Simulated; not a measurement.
# O6Pb2TeCo, PBE +U: a self-consistent calculation at fixed positions

Program: an electronic-structure code (development build), plane waves with its own PAW datasets. The cell is a known structure type with other elements put in, then strained and with its atoms displaced. It was generated, and needn't be a real material.

## Input

Lengths are in Å, energies in eV and positions fractional. Keys for the starting density, mixing and convergence are left out.

```yaml
crystal:
  lattice:
    - [-0.00703, 4.023964, 3.937759]
    - [4.049931, -0.020135, 3.950863]
    - [3.992738, 3.979876, 0.037058]
  atoms:
    - { symbol: O, position: [0.723916, 0.25095, 0.292138] }
    - { symbol: O, position: [0.289366, 0.733624, 0.276714] }
    - { symbol: O, position: [0.280381, 0.747995, 0.722344] }
    - { symbol: O, position: [0.756826, 0.257534, 0.755797] }
    - { symbol: O, position: [0.259236, 0.254326, 0.746129] }
    - { symbol: O, position: [0.769756, 0.719352, 0.273127] }
    - { symbol: Pb, position: [0.238072, 0.230195, 0.239977] }
    - { symbol: Pb, position: [0.777307, 0.776686, 0.747582] }
    - { symbol: Te, position: [0.532154, 0.473699, 0.502655] }
    - { symbol: Co, position: [0.008324, 0.007611, 0.998652] }
kpoints:
  mp_grid: { grid: [4, 4, 4], shift: [0.5, 0.0, 0.5] }
magnetization:
  spin_polarized: true
scf:
  occupations: { method: fermi_dirac }
hamiltonian:
  pseudopotentials: { kind: paw }
  xc: pbe
  hubbard:
    projectors: all-electron-ortho-atomic
    sites:
      - { species: Co, l: d, u_eff: 5.65 }
      - { species: O, l: p, u_eff: 0.0 }
    v: [{ species: [Co, O], l: [d, p], v: 1.28, r_cut: 2.344 }]
basis:
  ecutwfc: 420
```

## Result

- Free energy: -39316.0676 eV per cell, -3931.6068 eV per atom (its zero depends on the PAW datasets)
- Energy extrapolated to zero smearing: -39316.0676 eV per cell
- Valence electrons: 97
- k-points at the start of the run: 32
- Spin: collinear
- Total spin moment of the cell: about 3.0 μB

Electrons near each atom are the smooth valence density's integral over a sphere (radii in Å: O 0.95, Pb 1.40, Te 1.40, Co 1.39). The spheres may overlap, only waves up to 11 Å⁻¹ are summed, and the values aren't ionic charges. The spin moments are the program's own, from other spheres that don't overlap.

| Atom | Electrons | Spin moment, μB |
|---|---|---|
| O 1 | 5.87 | 0.02 |
| O 2 | 5.75 | 0.03 |
| O 3 | 5.68 | 0.03 |
| O 4 | 5.75 | 0.03 |
| O 5 | 5.76 | 0.04 |
| O 6 | 5.76 | 0.03 |
| Pb 7 | 11.79 | 0.00 |
| Pb 8 | 11.78 | 0.00 |
| Te 9 | 15.78 | 0.01 |
| Co 10 | 16.47 | 2.51 |

Long-wave Fourier components of the smooth valence density, as its integral over the cell times exp(-iG·r), in electrons:

| h k l | d, Å | Re | Im |
|---|---|---|---|
| 0 1 0 | 4.638 | 3.50 | -2.76 |
| 1 0 0 | 4.617 | 2.57 | 1.60 |
| 1 1 1 | 4.608 | -4.88 | -0.21 |
| 0 0 1 | 4.551 | -0.94 | 0.59 |
| 0 1 1 | 4.024 | 17.0 | 0.69 |
| 1 0 1 | 4.011 | 16.7 | -2.52 |
| 1 1 0 | 3.925 | 16.9 | -1.76 |
| 1 -1 0 | 2.864 | 25.9 | -3.44 |
| 1 2 1 | 2.828 | 24.4 | -2.69 |
| 1 1 2 | 2.818 | 26.0 | 0.94 |
| 2 1 1 | 2.814 | 25.0 | -1.10 |
| 0 1 -1 | 2.797 | 25.7 | -1.86 |
| 1 0 -1 | 2.792 | 26.1 | -3.88 |
| 0 2 1 | 2.438 | 0.37 | -3.43 |

This state isn't known to be the ground state.
